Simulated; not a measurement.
# AmO2, PBE +U with spin-orbit coupling: a self-consistent calculation at fixed positions

Program: an electronic-structure code (development build), plane waves with its own PAW datasets. The cell is a known structure type with other elements put in, at an estimated volume. It was generated, and needn't be a real material.

## Input

Lengths are in Å, energies in eV and positions fractional. Keys for the starting density, mixing and convergence are left out.

```yaml
crystal:
  lattice:
    - [0.0, 2.69066449, 2.69066449]
    - [2.69066449, 0.0, 2.69066449]
    - [2.69066449, 2.69066449, 0.0]
  atoms:
    - { symbol: Am, position: [0.0, 0.0, 0.0] }
    - { symbol: O, position: [0.25, 0.25, 0.25] }
    - { symbol: O, position: [0.75, 0.75, 0.75] }
kpoints:
  mp_grid: { grid: [6, 6, 6], shift: [0.0, 0.0, 0.0] }
magnetization:
  noncollinear: true
  spin_orbit: true
scf:
  occupations: { method: gaussian, width: 0.0136 }
hamiltonian:
  pseudopotentials: { kind: paw_fr }
  xc: pbe
  hubbard:
    projectors: all-electron-ortho-atomic
    sites: [{ species: Am, l: f, u_eff: 7.43 }]
basis:
  ecutwfc: 420
```

## Result

- Free energy: -16853.8313 eV per cell, -5617.9438 eV per atom (its zero depends on the PAW datasets)
- Energy extrapolated to zero smearing: -16853.8313 eV per cell
- Valence electrons: 29
- k-points at the start of the run: 16
- Spin: spinor wavefunctions, with every site's spin moment under 0.01 μB

Electrons near each atom are the smooth valence density's integral over a sphere (radii in Å: Am 1.40, O 0.95). The spheres may overlap, only waves up to 11 Å⁻¹ are summed, and the values aren't ionic charges.

| Atom | Electrons |
|---|---|
| Am 1 | 14.37 |
| O 2 | 5.71 |
| O 3 | 5.71 |

Eigenvalues of the Hubbard occupation matrices (spin and orbital together):

- Am 1 5f: 0.02 0.02 0.02 0.02 0.02 0.02 0.05 0.05 0.87 0.87 0.98 0.98 0.98 0.98

Long-wave Fourier components of the smooth valence density, as the integral over the cell of the density times exp(-iG·r), in electrons:

| h k l | d, Å | Re | Im |
|---|---|---|---|
| 0 0 1 | 3.107 | 8.89 | 0.00 |
| 0 1 0 | 3.107 | 8.89 | 0.00 |
| 1 0 0 | 3.107 | 8.89 | 0.00 |
| 1 1 1 | 3.107 | 8.89 | 0.00 |
| 0 1 1 | 2.691 | -0.90 | 0.00 |
| 1 0 1 | 2.691 | -0.90 | 0.00 |
| 1 1 0 | 2.691 | -0.90 | 0.00 |
| 1 2 1 | 1.903 | 9.73 | 0.00 |
| 2 1 1 | 1.903 | 9.73 | 0.00 |
| 0 1 -1 | 1.903 | 9.73 | 0.00 |
| 1 0 -1 | 1.903 | 9.73 | 0.00 |
| 1 1 2 | 1.903 | 9.73 | 0.00 |
| 1 -1 0 | 1.903 | 9.73 | 0.00 |
| 0 1 2 | 1.623 | 2.68 | 0.00 |

A later search on this cell and these settings reached a state 671 meV per atom lower, so the state above isn't the ground state. An open f shell has many self-consistent states, and a run often ends in a higher one.
